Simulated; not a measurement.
# Ca2In4P4, PBEsol: a self-consistent calculation at fixed positions

Program: an electronic-structure code (development build), plane waves with its own PAW datasets. The cell is strained, with displaced atoms. It was generated, and needn't be a real material.

## Input

Lengths are in Å, energies in eV and positions fractional. Keys for the starting density, mixing and convergence are left out.

```yaml
crystal:
  lattice:
    - [1.899605, 3.382341, 0.058343]
    - [-1.913838, 3.390559, -0.003113]
    - [0.265992, 0.138015, 17.261313]
  atoms:
    - { symbol: Ca, position: [0.969249, 0.013271, 0.498508] }
    - { symbol: Ca, position: [0.946238, 0.077706, 0.972213] }
    - { symbol: In, position: [0.585818, 0.666428, 0.329124] }
    - { symbol: In, position: [0.265815, 0.390005, 0.839475] }
    - { symbol: In, position: [0.52883, 0.765423, 0.177722] }
    - { symbol: In, position: [0.286361, 0.362222, 0.681227] }
    - { symbol: P, position: [0.312607, 0.40397, 0.411241] }
    - { symbol: P, position: [0.681316, 0.602974, 0.896121] }
    - { symbol: P, position: [0.291393, 0.312075, 0.114298] }
    - { symbol: P, position: [0.664259, 0.716589, 0.614464] }
kpoints:
  mp_grid: { grid: [5, 5, 1], shift: [0.0, 0.5, 0.5] }
magnetization:
  spin_polarized: false
scf:
  occupations: { method: fermi_dirac }
  lower_state_search: "off"
hamiltonian:
  pseudopotentials: { kind: paw }
  xc: pbesol
basis:
  ecutwfc: 420
```

## Result

- Free energy: -28650.1235 eV per cell, -2865.0123 eV per atom (its zero depends on the PAW datasets)
- Energy extrapolated to zero smearing: -28650.1045 eV per cell
- Valence electrons: 92
- k-points at the start of the run: 13
- Spin: not polarised

Electrons near each atom are the smooth valence density's integral over a sphere (radii in Å: Ca 1.40, In 1.40, P 1.39). The spheres may overlap, only waves up to 11 Å⁻¹ are summed, and the values aren't ionic charges.

| Atom | Electrons |
|---|---|
| Ca 1 | 8.64 |
| Ca 2 | 8.83 |
| In 3 | 11.63 |
| In 4 | 11.92 |
| In 5 | 11.82 |
| In 6 | 11.68 |
| P 7 | 4.76 |
| P 8 | 5.20 |
| P 9 | 4.73 |
| P 10 | 4.68 |

Long-wave Fourier components of the smooth valence density, as the integral over the cell of the density times exp(-iG·r), in electrons:

| h k l | d, Å | Re | Im |
|---|---|---|---|
| 0 0 1 | 17.253 | 0.54 | 1.68 |
| 0 0 2 | 8.627 | -4.91 | 4.97 |
| 0 0 3 | 5.751 | -2.27 | 4.94 |
| 0 0 4 | 4.313 | -11.7 | 9.98 |
| 0 0 5 | 3.451 | -5.31 | 2.89 |
| 1 1 0 | 3.386 | -4.34 | -3.13 |
| 1 1 1 | 3.333 | -23.1 | -6.99 |
| 0 1 0 | 3.329 | -8.61 | 0.62 |
| 1 0 0 | 3.315 | -9.64 | -7.46 |
| 1 1 -1 | 3.312 | 19.9 | 3.31 |
| 0 1 -1 | 3.280 | -19.6 | 2.88 |
| 1 0 1 | 3.277 | 14.0 | 10.2 |
| 0 1 1 | 3.256 | 19.9 | -9.51 |
| 1 0 -1 | 3.235 | -13.4 | -12.5 |

This state isn't known to be the ground state.
